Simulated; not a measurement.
# Pd2CeGa3, PBE with spin-orbit coupling: a self-consistent calculation at fixed positions

Program: an electronic-structure code (development build), plane waves with its own PAW datasets. The cell matches entry 1527129 of the Crystallography Open Database, at 1.002 times its volume per atom.

## Input

Lengths are in Å, energies in eV and positions fractional. Keys for the starting density, mixing and convergence are left out.

```yaml
crystal:
  lattice:
    - [5.40009743, 0.0, 0.0]
    - [-2.70004871, 4.67662547, 0.0]
    - [0.0, 0.0, 4.25663568]
  atoms:
    - { symbol: Pd, position: [0.3333, 0.6667, 0.0], spin: 1, spin_axis: [1.0, 0.0, 0.0] }
    - { symbol: Pd, position: [0.6666, 0.3333, 0.0], spin: 1, spin_axis: [1.0, 0.0, 0.0] }
    - { symbol: Ce, position: [0.0, 0.0, 0.0], spin: 1, spin_axis: [1.0, 0.0, 0.0] }
    - { symbol: Ga, position: [0.5, 0.0, 0.5] }
    - { symbol: Ga, position: [0.5, 0.5, 0.5] }
    - { symbol: Ga, position: [0.0, 0.5, 0.5] }
kpoints:
  mp_grid: { grid: [4, 4, 4], shift: [0.0, 0.0, 0.0] }
magnetization:
  noncollinear: true
  spin_orbit: true
scf:
  occupations: { method: methfessel_paxton, width: 0.0756 }
hamiltonian:
  pseudopotentials: { kind: paw_fr }
  xc: pbe
basis:
  ecutwfc: 420
```

## Result

- Free energy: -31884.7925 eV per cell, -5314.1321 eV per atom (its zero depends on the PAW datasets)
- Energy extrapolated to zero smearing: -31884.7930 eV per cell
- Valence electrons: 87
- k-points at the start of the run: 24
- Spin: spinor wavefunctions
- Total spin moment of the cell: about (-0.2, 0.0, 0.0) μB

Electrons near each atom are the smooth valence density's integral over a sphere (radii in Å: Pd 1.40, Ce 1.40, Ga 1.40). The spheres may overlap, only waves up to 11 Å⁻¹ are summed, and the values aren't ionic charges. The spin moments are the program's own, under a smooth weight round each atom that overlaps its neighbours', so an atom can show some of a neighbour's spin and they needn't add up to the total.

| Atom | Electrons | Spin moment (x, y, z), μB |
|---|---|---|
| Pd 1 | 17.47 | 0.00, 0.00, 0.00 |
| Pd 2 | 17.47 | 0.00, 0.00, 0.00 |
| Ce 3 | 9.18 | -0.18, 0.00, 0.00 |
| Ga 4 | 12.21 | 0.00, 0.00, 0.00 |
| Ga 5 | 12.21 | 0.00, 0.00, 0.00 |
| Ga 6 | 12.21 | 0.00, 0.00, 0.00 |

Long-wave Fourier components of the smooth valence density, as its integral over the cell times exp(-iG·r), in electrons:

| h k l | d, Å | Re | Im |
|---|---|---|---|
| 0 1 0 | 4.677 | -18.1 | 0.00 |
| 1 0 0 | 4.677 | -18.1 | 0.00 |
| 1 -1 0 | 4.677 | -18.1 | 0.00 |
| 0 0 1 | 4.257 | 4.06 | 0.00 |
| 0 1 1 | 3.148 | 2.11 | 0.00 |
| 0 1 -1 | 3.148 | 2.11 | 0.00 |
| 1 0 1 | 3.148 | 2.10 | 0.00 |
| 1 0 -1 | 3.148 | 2.10 | 0.00 |
| 1 -1 1 | 3.148 | 2.10 | 0.00 |
| 1 -1 -1 | 3.148 | 2.10 | 0.00 |
| 1 1 0 | 2.700 | 16.3 | 0.01 |
| 1 -2 0 | 2.700 | 16.3 | 0.01 |
| 2 -1 0 | 2.700 | 16.3 | 0.01 |
| 0 2 0 | 2.338 | 16.8 | 0.00 |

This state isn't known to be the ground state. An open f shell has many self-consistent states, and a run often ends in a higher one.
